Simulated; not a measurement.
# KCdO6N3, r2SCAN: a self-consistent calculation at fixed positions

Program: an electronic-structure code (development build), plane waves with its own PAW datasets. The cell matches entry 1531098 of the Crystallography Open Database, at 0.994 times its volume per atom.

## Input

Lengths are in Å, energies in eV and positions fractional. Keys for the starting density, mixing and convergence are left out.

```yaml
crystal:
  lattice:
    - [3.787169, 2.186524, 3.037071]
    - [-3.787169, 2.186524, 3.037071]
    - [0.0, -4.373048, 3.037071]
  atoms:
    - { symbol: K, position: [0.6396, 0.6395, 0.6396] }
    - { symbol: Cd, position: [0.1096, 0.1095, 0.1096] }
    - { symbol: O, position: [0.9275, 0.1641, 0.6814] }
    - { symbol: O, position: [0.6814, 0.9275, 0.1641] }
    - { symbol: O, position: [0.1641, 0.6814, 0.9275] }
    - { symbol: "N", position: [0.1245, 0.1745, 0.5631] }
    - { symbol: "N", position: [0.5631, 0.1245, 0.1745] }
    - { symbol: "N", position: [0.1745, 0.5631, 0.1245] }
    - { symbol: O, position: [0.3232, 0.1657, 0.6846] }
    - { symbol: O, position: [0.6846, 0.3232, 0.1657] }
    - { symbol: O, position: [0.1657, 0.6846, 0.3232] }
kpoints:
  mp_grid: { grid: [4, 4, 4], shift: [0.5, 0.5, 0.5] }
magnetization:
  spin_polarized: false
scf:
  occupations: { method: fermi_dirac }
  lower_state_search: "off"
hamiltonian:
  pseudopotentials: { kind: paw }
  xc: r2scan
basis:
  ecutwfc: 500
```

## Result

- Free energy: -14368.5964 eV per cell, -1306.2360 eV per atom (its zero depends on the PAW datasets)
- Energy extrapolated to zero smearing: -14368.5964 eV per cell
- Valence electrons: 80
- k-points at the start of the run: 32
- Spin: not polarised

Electrons near each atom are the smooth valence density's integral over a sphere (radii in Å: K 1.40, Cd 1.40, O 0.95, N 1.02). The spheres may overlap, only waves up to 11 Å⁻¹ are summed, and the values aren't ionic charges.

| Atom | Electrons |
|---|---|
| K 1 | 7.79 |
| Cd 2 | 18.55 |
| O 3 | 6.02 |
| O 4 | 6.02 |
| O 5 | 6.02 |
| N 6 | 6.17 |
| N 7 | 6.17 |
| N 8 | 6.17 |
| O 9 | 6.00 |
| O 10 | 6.00 |
| O 11 | 6.00 |

Long-wave Fourier components of the smooth valence density, as its integral over the cell times exp(-iG·r), in electrons:

| h k l | d, Å | Re | Im |
|---|---|---|---|
| 0 0 1 | 5.324 | 13.3 | -12.6 |
| 0 1 0 | 5.324 | 13.3 | -12.6 |
| 1 0 0 | 5.324 | 13.3 | -12.6 |
| 0 1 -1 | 3.787 | 8.95 | 2.95 |
| 1 0 -1 | 3.787 | 8.95 | -2.94 |
| 1 -1 0 | 3.787 | 8.95 | 2.93 |
| 1 1 0 | 3.742 | 4.97 | -9.45 |
| 0 1 1 | 3.742 | 4.97 | -9.45 |
| 1 0 1 | 3.742 | 4.95 | -9.45 |
| 1 1 -1 | 3.086 | -2.91 | 7.42 |
| 1 -1 1 | 3.086 | -2.92 | 7.41 |
| 1 -1 -1 | 3.086 | -2.91 | -7.42 |
| 1 1 1 | 3.037 | 11.8 | -0.88 |
| 0 0 2 | 2.662 | -7.28 | -30.0 |

This state isn't known to be the ground state.
